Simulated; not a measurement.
# Y3P3Mg3, PBE: a self-consistent calculation at fixed positions

Program: an electronic-structure code (development build), plane waves with its own PAW datasets. The cell is a known structure type with other elements put in, then strained and with its atoms displaced. It was generated, and needn't be a real material.

## Input

Lengths are in Å, energies in eV and positions fractional. Keys for the starting density, mixing and convergence are left out.

```yaml
crystal:
  lattice:
    - [3.615521, 6.160123, 0.133767]
    - [-3.567606, 6.13246, 0.020374]
    - [0.068958, 0.05412, 4.413557]
  atoms:
    - { symbol: "Y", position: [0.580203, 0.407596, 0.486452] }
    - { symbol: "Y", position: [0.440021, 0.994656, 0.532941] }
    - { symbol: "Y", position: [0.975153, 0.582681, 0.480714] }
    - { symbol: P, position: [0.344191, 0.336832, 0.980267] }
    - { symbol: P, position: [0.700863, 0.68282, 0.93975] }
    - { symbol: P, position: [0.968845, 0.018857, 0.514358] }
    - { symbol: Mg, position: [0.240772, 0.774541, 0.003168] }
    - { symbol: Mg, position: [0.753149, 0.000187, 0.004869] }
    - { symbol: Mg, position: [0.980461, 0.255401, 0.021226] }
kpoints:
  mp_grid: { grid: [3, 3, 4], shift: [0.0, 0.0, 0.5] }
magnetization:
  spin_polarized: false
scf:
  occupations: { method: fermi_dirac }
  lower_state_search: "off"
hamiltonian:
  pseudopotentials: { kind: paw }
  xc: pbe
basis:
  ecutwfc: 420
```

## Result

- Free energy: -19590.0315 eV per cell, -2176.6702 eV per atom (its zero depends on the PAW datasets)
- Energy extrapolated to zero smearing: -19589.9323 eV per cell
- Valence electrons: 78
- k-points at the start of the run: 18
- Spin: not polarised

Electrons near each atom are the smooth valence density's integral over a sphere (radii in Å: Y 1.40, P 1.39, Mg 1.40). The spheres may overlap, only waves up to 11 Å⁻¹ are summed, and the values aren't ionic charges.

| Atom | Electrons |
|---|---|
| Y 1 | 8.91 |
| Y 2 | 8.91 |
| Y 3 | 8.95 |
| P 4 | 4.43 |
| P 5 | 4.60 |
| P 6 | 4.42 |
| Mg 7 | 8.93 |
| Mg 8 | 9.16 |
| Mg 9 | 9.01 |

Long-wave Fourier components of the smooth valence density, as its integral over the cell times exp(-iG·r), in electrons:

| h k l | d, Å | Re | Im |
|---|---|---|---|
| 1 0 0 | 6.219 | 2.76 | 4.87 |
| 0 1 0 | 6.180 | 4.04 | -0.52 |
| 1 1 0 | 6.145 | 1.61 | 0.74 |
| 0 0 1 | 4.411 | 5.52 | 0.42 |
| 1 0 1 | 3.667 | 9.06 | -4.04 |
| 1 1 1 | 3.626 | 8.78 | -2.28 |
| 0 1 -1 | 3.615 | 9.81 | -1.51 |
| 1 -1 0 | 3.590 | -9.11 | 2.20 |
| 2 1 0 | 3.569 | -6.81 | -7.45 |
| 0 1 1 | 3.566 | 6.92 | 2.25 |
| 1 2 0 | 3.547 | -4.97 | 1.71 |
| 1 1 -1 | 3.542 | 8.02 | 1.48 |
| 1 0 -1 | 3.533 | 8.19 | 1.61 |
| 2 0 0 | 3.110 | 4.07 | 3.50 |

This state isn't known to be the ground state.
